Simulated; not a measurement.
# V2Mg2O5, PBE +U: a self-consistent calculation at fixed positions

Program: an electronic-structure code (development build), plane waves with its own PAW datasets. The cell is a crystal's, with a point defect. It was generated, and needn't be a real material.

## Input

Lengths are in Å, energies in eV and positions fractional. Keys for the starting density, mixing and convergence are left out.

```yaml
crystal:
  lattice:
    - [5.266781, 0.034253, -0.019641]
    - [2.600963, -4.944052, 0.031416]
    - [0.019448, 0.04313, -5.242771]
  atoms:
    - { symbol: V, position: [0.335925, 0.355873, 0.986037], spin: 2.0 }
    - { symbol: V, position: [0.66751, 0.647326, 0.008574], spin: -2.0 }
    - { symbol: Mg, position: [0.199968, 0.613033, 0.528189] }
    - { symbol: Mg, position: [0.782089, 0.387355, 0.505842] }
    - { symbol: O, position: [0.499183, 0.500353, 0.756293] }
    - { symbol: O, position: [0.98677, 0.514104, 0.232895] }
    - { symbol: O, position: [0.482869, 0.516372, 0.234639] }
    - { symbol: O, position: [0.984992, 0.012189, 0.505354] }
    - { symbol: O, position: [0.470518, 0.011007, 0.992673] }
kpoints:
  mp_grid: { grid: [4, 4, 4], shift: [0.5, 0.5, 0.0] }
magnetization:
  spin_polarized: true
scf:
  occupations: { method: fermi_dirac }
  lower_state_search: "off"
hamiltonian:
  pseudopotentials: { kind: paw }
  xc: pbe
  hubbard:
    projectors: all-electron-ortho-atomic
    sites: [{ species: V, l: d, u_eff: 3.96 }]
total_charge: 1
basis:
  ecutwfc: 420
```

## Result

- Free energy: -12513.3881 eV per cell, -1390.3765 eV per atom (its zero depends on the PAW datasets)
- Energy extrapolated to zero smearing: -12513.3509 eV per cell
- Valence electrons: 75
- k-points at the start of the run: 32
- Spin: collinear
- Total spin moment of the cell: about -0.9 μB

Electrons near each atom are the smooth valence density's integral over a sphere (radii in Å: V 1.40, Mg 1.40, O 0.95). The spheres may overlap, only waves up to 11 Å⁻¹ are summed, and the values aren't ionic charges. The spin moments are the program's own, from other spheres that don't overlap.

| Atom | Electrons | Spin moment, μB |
|---|---|---|
| V 1 | 13.11 | 1.10 |
| V 2 | 12.94 | -1.25 |
| Mg 3 | 9.76 | 0.01 |
| Mg 4 | 10.02 | 0.00 |
| O 5 | 5.88 | 0.00 |
| O 6 | 5.70 | 0.00 |
| O 7 | 5.80 | -0.01 |
| O 8 | 5.45 | -0.65 |
| O 9 | 5.76 | -0.04 |

Long-wave Fourier components of the smooth valence density, as its integral over the cell times exp(-iG·r), in electrons:

| h k l | d, Å | Re | Im |
|---|---|---|---|
| 0 0 1 | 5.242 | 5.76 | -3.04 |
| 0 1 0 | 4.960 | -31.0 | 0.39 |
| 1 0 0 | 4.677 | -11.6 | -0.33 |
| 1 1 0 | 4.627 | 5.03 | 0.07 |
| 0 1 -1 | 3.633 | -2.29 | -3.59 |
| 0 1 1 | 3.574 | 0.38 | 4.19 |
| 1 0 1 | 3.515 | -20.6 | -6.35 |
| 1 1 -1 | 3.471 | -20.8 | -6.22 |
| 1 1 1 | 3.467 | -24.9 | 4.64 |
| 1 0 -1 | 3.465 | -24.6 | 3.13 |
| 1 -1 0 | 2.817 | 8.53 | -0.85 |
| 1 2 0 | 2.784 | -2.06 | -1.55 |
| 2 1 0 | 2.633 | 23.1 | 1.81 |
| 0 0 2 | 2.621 | 23.5 | -3.54 |

This state isn't known to be the ground state.
